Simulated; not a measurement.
# Au2Rb2Te6, HSE06: a self-consistent calculation at fixed positions

Program: an electronic-structure code (development build), plane waves with its own PAW datasets. The cell is a known structure type with other elements put in, then strained and with its atoms displaced. It was generated, and needn't be a real material.

## Input

Lengths are in Å, energies in eV and positions fractional. Keys for the starting density, mixing and convergence are left out.

```yaml
crystal:
  lattice:
    - [3.123576, 3.672117, 5.453838]
    - [3.123595, -3.685817, 5.463034]
    - [8.069931, -2.1e-05, 0.007465]
  atoms:
    - { symbol: Au, position: [0.000426, 0.014961, 0.998857] }
    - { symbol: Au, position: [0.515171, 0.487685, 0.500103] }
    - { symbol: Rb, position: [0.778906, 0.726097, 0.756695] }
    - { symbol: Rb, position: [0.256986, 0.299599, 0.236523] }
    - { symbol: Te, position: [0.256797, 0.814061, 0.190865] }
    - { symbol: Te, position: [0.204354, 0.726176, 0.80476] }
    - { symbol: Te, position: [0.729655, 0.20011, 0.823438] }
    - { symbol: Te, position: [0.780213, 0.274036, 0.196462] }
    - { symbol: Te, position: [0.713234, 0.712035, 0.337882] }
    - { symbol: Te, position: [0.28726, 0.265649, 0.656945] }
kpoints:
  mp_grid: { grid: [2, 2, 2], shift: [0, 0, 0] }
magnetization:
  spin_polarized: false
scf:
  occupations: { method: gaussian, width: 0.1016 }
hamiltonian:
  pseudopotentials: { kind: paw }
  xc: hse06
basis:
  ecutwfc: 420
```

## Result

The hybrid ran on the mesh above. Its free energy and density were then corrected to a 3×3×3 mesh, by adding the change that a PBE run showed between the two meshes.

- Free energy: -74748.3428 eV per cell, -7474.8343 eV per atom (its zero depends on the PAW datasets)
- Valence electrons: 152
- k-points at the start of the run: 8
- Spin: not polarised

Electrons near each atom are the smooth valence density's integral over a sphere (radii in Å: Au 1.40, Rb 1.40, Te 1.40). The spheres may overlap, only waves up to 11 Å⁻¹ are summed, and the values aren't ionic charges.

| Atom | Electrons |
|---|---|
| Au 1 | 18.36 |
| Au 2 | 18.21 |
| Rb 3 | 7.48 |
| Rb 4 | 7.49 |
| Te 5 | 14.12 |
| Te 6 | 14.03 |
| Te 7 | 14.14 |
| Te 8 | 14.10 |
| Te 9 | 14.24 |
| Te 10 | 14.15 |

Long-wave Fourier components of the smooth valence density, as its integral over the cell times exp(-iG·r), in electrons:

| h k l | d, Å | Re | Im |
|---|---|---|---|
| 0 0 1 | 7.000 | 6.61 | -0.63 |
| 0 1 0 | 6.107 | -2.42 | -3.33 |
| 1 0 0 | 6.093 | -1.20 | 1.60 |
| 1 1 1 | 5.981 | 3.78 | -1.02 |
| 1 1 0 | 5.455 | 43.1 | 0.22 |
| 0 1 1 | 5.404 | 43.6 | 0.51 |
| 1 0 1 | 5.402 | 45.1 | 1.38 |
| 0 1 -1 | 4.076 | 26.0 | -2.31 |
| 1 0 -1 | 4.069 | 24.5 | -1.92 |
| 1 1 2 | 3.980 | 13.1 | -0.29 |
| 1 -1 0 | 3.679 | 15.7 | -5.91 |
| 1 2 1 | 3.645 | 13.3 | -10.2 |
| 2 1 1 | 3.639 | 14.1 | -5.46 |
| 1 1 -1 | 3.534 | 45.3 | 1.73 |

This state isn't known to be the ground state.
